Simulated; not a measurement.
# Gd4Ge4In2, PBE: a self-consistent calculation at fixed positions

Program: an electronic-structure code (development build), plane waves with its own PAW datasets. The cell is a crystal's, with a point defect. It was generated, and needn't be a real material.

## Input

Lengths are in Å, energies in eV and positions fractional. Keys for the starting density, mixing and convergence are left out.

```yaml
crystal:
  lattice:
    - [7.048929, -0.027658, 0.014506]
    - [-0.027658, 7.312411, 0.26161]
    - [0.00836, 0.150762, 4.059143]
  atoms:
    - { symbol: Gd, position: [0.192955, 0.654625, 0.494481] }
    - { symbol: Gd, position: [0.343385, 0.184297, 0.498637] }
    - { symbol: Gd, position: [0.806762, 0.328993, 0.456574] }
    - { symbol: Gd, position: [0.680792, 0.825808, 0.484883] }
    - { symbol: Ge, position: [0.005849, 0.022266, 0.989604] }
    - { symbol: In, position: [0.503398, 0.48224, 0.99708] }
    - { symbol: In, position: [0.399814, 0.904153, 0.024337] }
    - { symbol: Ge, position: [0.129826, 0.367834, 0.985711] }
    - { symbol: Ge, position: [0.629229, 0.145582, 0.982181] }
    - { symbol: Ge, position: [0.88224, 0.603692, 0.953691] }
kpoints:
  mp_grid: { grid: [3, 3, 5], shift: [0.5, 0.0, 0.0] }
magnetization:
  spin_polarized: false
scf:
  occupations: { method: fermi_dirac }
  lower_state_search: "off"
hamiltonian:
  pseudopotentials: { kind: paw }
  xc: pbe
basis:
  ecutwfc: 420
```

## Result

- Free energy: -65679.9444 eV per cell, -6567.9944 eV per atom (its zero depends on the PAW datasets)
- Energy extrapolated to zero smearing: -65678.3443 eV per cell
- Valence electrons: 154
- k-points at the start of the run: 23
- Spin: not polarised

Electrons near each atom are the smooth valence density's integral over a sphere (radii in Å: Gd 1.40, Ge 1.40, In 1.40). The spheres may overlap, only waves up to 11 Å⁻¹ are summed, and the values aren't ionic charges.

| Atom | Electrons |
|---|---|
| Gd 1 | 15.96 |
| Gd 2 | 16.07 |
| Gd 3 | 16.06 |
| Gd 4 | 15.99 |
| Ge 5 | 12.78 |
| In 6 | 11.68 |
| In 7 | 11.93 |
| Ge 8 | 13.23 |
| Ge 9 | 13.43 |
| Ge 10 | 13.19 |

Long-wave Fourier components of the smooth valence density, as its integral over the cell times exp(-iG·r), in electrons:

| h k l | d, Å | Re | Im |
|---|---|---|---|
| 0 1 0 | 7.298 | -3.22 | -9.87 |
| 1 0 0 | 7.049 | -2.96 | 2.84 |
| 1 -1 0 | 5.090 | -13.2 | -0.87 |
| 1 1 0 | 5.050 | -14.3 | 3.64 |
| 0 0 1 | 4.051 | 11.2 | -0.39 |
| 0 1 1 | 3.657 | 1.17 | -8.68 |
| 0 2 0 | 3.649 | -5.27 | -3.00 |
| 2 0 0 | 3.524 | -8.77 | -1.62 |
| 1 0 1 | 3.519 | 6.56 | 4.12 |
| 1 0 -1 | 3.506 | 5.31 | -1.80 |
| 0 1 -1 | 3.437 | 2.99 | -5.15 |
| 1 -2 0 | 3.251 | 14.3 | 1.08 |
| 1 1 1 | 3.246 | 1.97 | -6.56 |
| 1 -1 -1 | 3.246 | 5.32 | -4.50 |

This state isn't known to be the ground state.
